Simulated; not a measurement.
# Sb2Pd2, a composed functional: a self-consistent calculation at fixed positions

Program: an electronic-structure code (development build), plane waves with its own PAW datasets. The cell is strained, with displaced atoms. It was generated, and needn't be a real material.

## Input

Lengths are in Å, energies in eV and positions fractional. Keys for the starting density, mixing and convergence are left out.

```yaml
crystal:
  lattice:
    - [2.004088, 3.455602, 0.016315]
    - [-2.076889, 3.497634, 0.024215]
    - [-0.010838, 0.032102, 5.583478]
  atoms:
    - { symbol: Sb, position: [0.36195, 0.338711, 0.252867] }
    - { symbol: Sb, position: [0.689559, 0.649897, 0.740461] }
    - { symbol: Pd, position: [0.990364, 0.995146, 0.010714] }
    - { symbol: Pd, position: [0.015161, 0.993583, 0.540788] }
kpoints:
  mp_grid: { grid: [5, 5, 3], shift: [0.0, 0.0, 0.5] }
magnetization:
  spin_polarized: false
scf:
  occupations: { method: fermi_dirac }
  lower_state_search: "off"
hamiltonian:
  pseudopotentials: { kind: paw }
  xc: { exchange: r2scan, correlation: pbesol }
basis:
  ecutwfc: 500
```

## Result

- Free energy: -27006.1499 eV per cell, -6751.5375 eV per atom (its zero depends on the PAW datasets)
- Energy extrapolated to zero smearing: -27006.1241 eV per cell
- Valence electrons: 66
- k-points at the start of the run: 38
- Spin: not polarised

Electrons near each atom are the smooth valence density's integral over a sphere (radii in Å: Sb 1.40, Pd 1.40). The spheres may overlap, only waves up to 11 Å⁻¹ are summed, and the values aren't ionic charges.

| Atom | Electrons |
|---|---|
| Sb 1 | 13.15 |
| Sb 2 | 13.23 |
| Pd 3 | 17.54 |
| Pd 4 | 17.62 |

Long-wave Fourier components of the smooth valence density, as its integral over the cell times exp(-iG·r), in electrons:

| h k l | d, Å | Re | Im |
|---|---|---|---|
| 0 0 1 | 5.583 | -0.48 | 2.90 |
| 0 1 0 | 3.551 | 15.0 | 0.52 |
| 1 0 0 | 3.487 | 15.8 | 1.20 |
| 1 1 0 | 3.476 | 17.5 | 1.54 |
| 0 1 1 | 3.009 | -14.0 | 1.28 |
| 0 1 -1 | 2.984 | 15.4 | -2.05 |
| 1 1 1 | 2.966 | 16.6 | 2.15 |
| 1 0 1 | 2.961 | -13.8 | 5.98 |
| 1 0 -1 | 2.954 | 15.1 | -3.14 |
| 1 1 -1 | 2.936 | -15.2 | 1.77 |
| 0 0 2 | 2.792 | 3.93 | -7.62 |
| 0 1 2 | 2.204 | 24.1 | -4.14 |
| 1 1 2 | 2.189 | 20.0 | -5.27 |
| 0 1 -2 | 2.185 | 21.8 | 5.75 |

This state isn't known to be the ground state.
